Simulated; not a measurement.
# O2SeGd2, PBE: a self-consistent calculation at fixed positions

Program: an electronic-structure code (development build), plane waves with its own PAW datasets. The cell is a known structure type with other elements put in, then strained and with its atoms displaced. It was generated, and needn't be a real material.

## Input

Lengths are in Å, energies in eV and positions fractional. Keys for the starting density, mixing and convergence are left out.

```yaml
crystal:
  lattice:
    - [0.018944, 3.908538, 0.075885]
    - [3.913951, 0.018944, -0.023446]
    - [2.003528, 1.843726, -6.133158]
  atoms:
    - { symbol: O, position: [0.247377, 0.776871, 0.500283] }
    - { symbol: O, position: [0.70096, 0.232778, 0.504659] }
    - { symbol: Se, position: [0.983851, 0.975162, 0.016492] }
    - { symbol: Gd, position: [0.369592, 0.331007, 0.299902] }
    - { symbol: Gd, position: [0.652549, 0.648223, 0.678163] }
kpoints:
  mp_grid: { grid: [5, 5, 3], shift: [0.0, 0.0, 0.0] }
magnetization:
  spin_polarized: false
scf:
  occupations: { method: fermi_dirac }
  lower_state_search: "off"
hamiltonian:
  pseudopotentials: { kind: paw }
  xc: pbe
basis:
  ecutwfc: 420
```

## Result

- Free energy: -25263.0758 eV per cell, -5052.6152 eV per atom (its zero depends on the PAW datasets)
- Energy extrapolated to zero smearing: -25262.3127 eV per cell
- Valence electrons: 64
- k-points at the start of the run: 38
- Spin: not polarised

Electrons near each atom are the smooth valence density's integral over a sphere (radii in Å: O 0.95, Se 1.40, Gd 1.40). The spheres may overlap, only waves up to 11 Å⁻¹ are summed, and the values aren't ionic charges.

| Atom | Electrons |
|---|---|
| O 1 | 5.71 |
| O 2 | 5.73 |
| Se 3 | 14.95 |
| Gd 4 | 16.00 |
| Gd 5 | 15.96 |

Long-wave Fourier components of the smooth valence density, as its integral over the cell times exp(-iG·r), in electrons:

| h k l | d, Å | Re | Im |
|---|---|---|---|
| 0 0 1 | 6.155 | -8.39 | -2.13 |
| 1 0 0 | 3.766 | -4.63 | 2.10 |
| 0 1 1 | 3.743 | -2.94 | -1.19 |
| 0 1 0 | 3.716 | 0.32 | 1.01 |
| 1 0 1 | 3.682 | 1.80 | 0.19 |
| 0 0 2 | 3.078 | 4.67 | -4.74 |
| 1 0 -1 | 2.886 | 31.1 | -0.27 |
| 0 1 2 | 2.850 | 30.7 | 3.36 |
| 0 1 -1 | 2.815 | 28.3 | 2.61 |
| 1 1 1 | 2.779 | 21.5 | 1.88 |
| 1 0 2 | 2.776 | 28.7 | 0.12 |
| 1 -1 0 | 2.751 | 21.0 | -4.80 |
| 1 1 0 | 2.551 | 11.4 | 3.50 |
| 1 -1 -1 | 2.546 | 12.6 | 3.14 |

This state isn't known to be the ground state.
